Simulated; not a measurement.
# O2Cl2Ti2, r2SCAN: a self-consistent calculation at fixed positions

Program: an electronic-structure code (development build), plane waves with its own PAW datasets. The cell matches entry 1534961 of the Crystallography Open Database, at 0.973 times its volume per atom.

## Input

Lengths are in Å, energies in eV and positions fractional. Keys for the starting density, mixing and convergence are left out.

```yaml
crystal:
  lattice:
    - [3.75214239, 0.0, 0.0]
    - [0.0, 3.3309431, 0.0]
    - [0.0, 0.0, 7.97305481]
  atoms:
    - { symbol: O, position: [0.75, 0.75, 0.9446] }
    - { symbol: O, position: [0.25, 0.25, 0.0554] }
    - { symbol: Cl, position: [0.25, 0.25, 0.66804] }
    - { symbol: Cl, position: [0.75, 0.75, 0.33196] }
    - { symbol: Ti, position: [0.25, 0.75, 0.88068] }
    - { symbol: Ti, position: [0.75, 0.25, 0.11932] }
kpoints:
  mp_grid: { grid: [5, 5, 3], shift: [0.0, 0.5, 0.5] }
magnetization:
  spin_polarized: true
scf:
  occupations: { method: cold, width: 0.1077 }
hamiltonian:
  pseudopotentials: { kind: paw }
  xc: r2scan
basis:
  ecutwfc: 500
```

## Result

- Free energy: -8323.4090 eV per cell, -1387.2348 eV per atom (its zero depends on the PAW datasets)
- Energy extrapolated to zero smearing: -8323.4085 eV per cell
- Valence electrons: 50
- k-points at the start of the run: 18
- Spin: collinear
- Total spin moment of the cell: about 2.0 μB

Electrons near each atom are the smooth valence density's integral over a sphere (radii in Å: O 0.95, Cl 1.28, Ti 1.40). The spheres may overlap, only waves up to 11 Å⁻¹ are summed, and the values aren't ionic charges. The spin moments are the program's own, from other spheres that don't overlap.

| Atom | Electrons | Spin moment, μB |
|---|---|---|
| O 1 | 5.82 | -0.01 |
| O 2 | 5.82 | -0.01 |
| Cl 3 | 6.31 | 0.01 |
| Cl 4 | 6.31 | 0.01 |
| Ti 5 | 11.40 | 0.68 |
| Ti 6 | 11.40 | 0.68 |

Long-wave Fourier components of the smooth valence density, as its integral over the cell times exp(-iG·r), in electrons:

| h k l | d, Å | Re | Im |
|---|---|---|---|
| 0 0 1 | 7.973 | 20.5 | 0.00 |
| 0 0 2 | 3.986 | 4.21 | 0.00 |
| 1 0 1 | 3.395 | 14.6 | 0.00 |
| 1 0 -1 | 3.395 | -14.6 | 0.00 |
| 0 1 1 | 3.074 | -6.72 | 0.00 |
| 0 1 -1 | 3.074 | 6.72 | 0.00 |
| 1 0 2 | 2.732 | 2.89 | 0.00 |
| 1 0 -2 | 2.732 | -2.89 | 0.00 |
| 0 0 3 | 2.658 | 1.78 | 0.00 |
| 0 1 2 | 2.556 | -22.3 | 0.00 |
| 0 1 -2 | 2.556 | 22.3 | 0.00 |
| 1 1 0 | 2.491 | -0.54 | 0.00 |
| 1 -1 0 | 2.491 | 0.54 | 0.00 |
| 1 1 1 | 2.378 | 3.80 | 0.00 |

This state isn't known to be the ground state.
